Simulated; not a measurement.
# La2Sn2Mo2O8, a composed functional: a self-consistent calculation at fixed positions

Program: an electronic-structure code (development build), plane waves with its own PAW datasets. The cell is a known structure type with other elements put in, at an estimated volume. It was generated, and needn't be a real material.

## Input

Lengths are in Å, energies in eV and positions fractional. Keys for the starting density, mixing and convergence are left out.

```yaml
crystal:
  lattice:
    - [5.153833, 3.644887, 0.0]
    - [5.153833, -3.644887, 0.0]
    - [2.030439, 0.0, -6.587754]
  atoms:
    - { symbol: La, position: [0.22105, 0.22105, 0.88962] }
    - { symbol: La, position: [0.77895, 0.77895, 0.11038] }
    - { symbol: Sn, position: [0.00979, 0.00979, 0.23778] }
    - { symbol: Sn, position: [0.99021, 0.99021, 0.76222] }
    - { symbol: Mo, position: [0.36315, 0.36315, 0.2692] }
    - { symbol: Mo, position: [0.63685, 0.63685, 0.7308] }
    - { symbol: O, position: [0.2958, 0.2958, 0.5338] }
    - { symbol: O, position: [0.7042, 0.7042, 0.4662] }
    - { symbol: O, position: [0.4583, 0.4583, 0.797] }
    - { symbol: O, position: [0.5417, 0.5417, 0.203] }
    - { symbol: O, position: [0.50958, 0.88778, 0.8468] }
    - { symbol: O, position: [0.11222, 0.49042, 0.1532] }
    - { symbol: O, position: [0.49042, 0.11222, 0.1532] }
    - { symbol: O, position: [0.88778, 0.50958, 0.8468] }
kpoints:
  mp_grid: { grid: [3, 3, 3], shift: [0.0, 0.0, 0.5] }
magnetization:
  spin_polarized: false
scf:
  occupations: { method: gaussian, width: 0.2663 }
  lower_state_search: "off"
hamiltonian:
  pseudopotentials: { kind: paw }
  xc: { exchange: { rpw86: 0.54, slater: 0.46 }, correlation: vwn5 }
basis:
  ecutwfc: 420
```

## Result

- Free energy: -38964.8237 eV per cell, -2783.2017 eV per atom (its zero depends on the PAW datasets)
- Energy extrapolated to zero smearing: -38964.6695 eV per cell
- Valence electrons: 126
- k-points at the start of the run: 10
- Spin: not polarised

Electrons near each atom are the smooth valence density's integral over a sphere (radii in Å: La 1.40, Sn 1.40, Mo 1.40, O 0.95). The spheres may overlap, only waves up to 11 Å⁻¹ are summed, and the values aren't ionic charges.

| Atom | Electrons |
|---|---|
| La 1 | 8.54 |
| La 2 | 8.54 |
| Sn 3 | 12.37 |
| Sn 4 | 12.37 |
| Mo 5 | 14.32 |
| Mo 6 | 14.32 |
| O 7 | 5.77 |
| O 8 | 5.77 |
| O 9 | 5.77 |
| O 10 | 5.77 |
| O 11 | 5.78 |
| O 12 | 5.78 |
| O 13 | 5.78 |
| O 14 | 5.78 |

Long-wave Fourier components of the smooth valence density, as its integral over the cell times exp(-iG·r), in electrons:

| h k l | d, Å | Re | Im |
|---|---|---|---|
| 0 0 1 | 6.588 | 17.5 | 0.00 |
| 0 1 0 | 5.860 | -5.01 | 0.00 |
| 1 0 0 | 5.860 | -5.01 | 0.00 |
| 1 1 0 | 4.925 | -11.5 | 0.00 |
| 0 1 1 | 4.817 | -5.76 | 0.00 |
| 1 0 1 | 4.817 | -5.76 | 0.00 |
| 1 1 1 | 4.657 | 18.9 | 0.00 |
| 0 1 -1 | 4.041 | 12.7 | 0.00 |
| 1 0 -1 | 4.041 | 12.7 | 0.00 |
| 1 -1 0 | 3.645 | 53.1 | 0.00 |
| 1 1 -1 | 3.483 | -24.5 | 0.00 |
| 0 0 2 | 3.294 | -37.0 | 0.00 |
| 1 1 2 | 3.209 | -15.4 | 0.00 |
| 1 -1 1 | 3.189 | -7.65 | 0.00 |

This state isn't known to be the ground state.
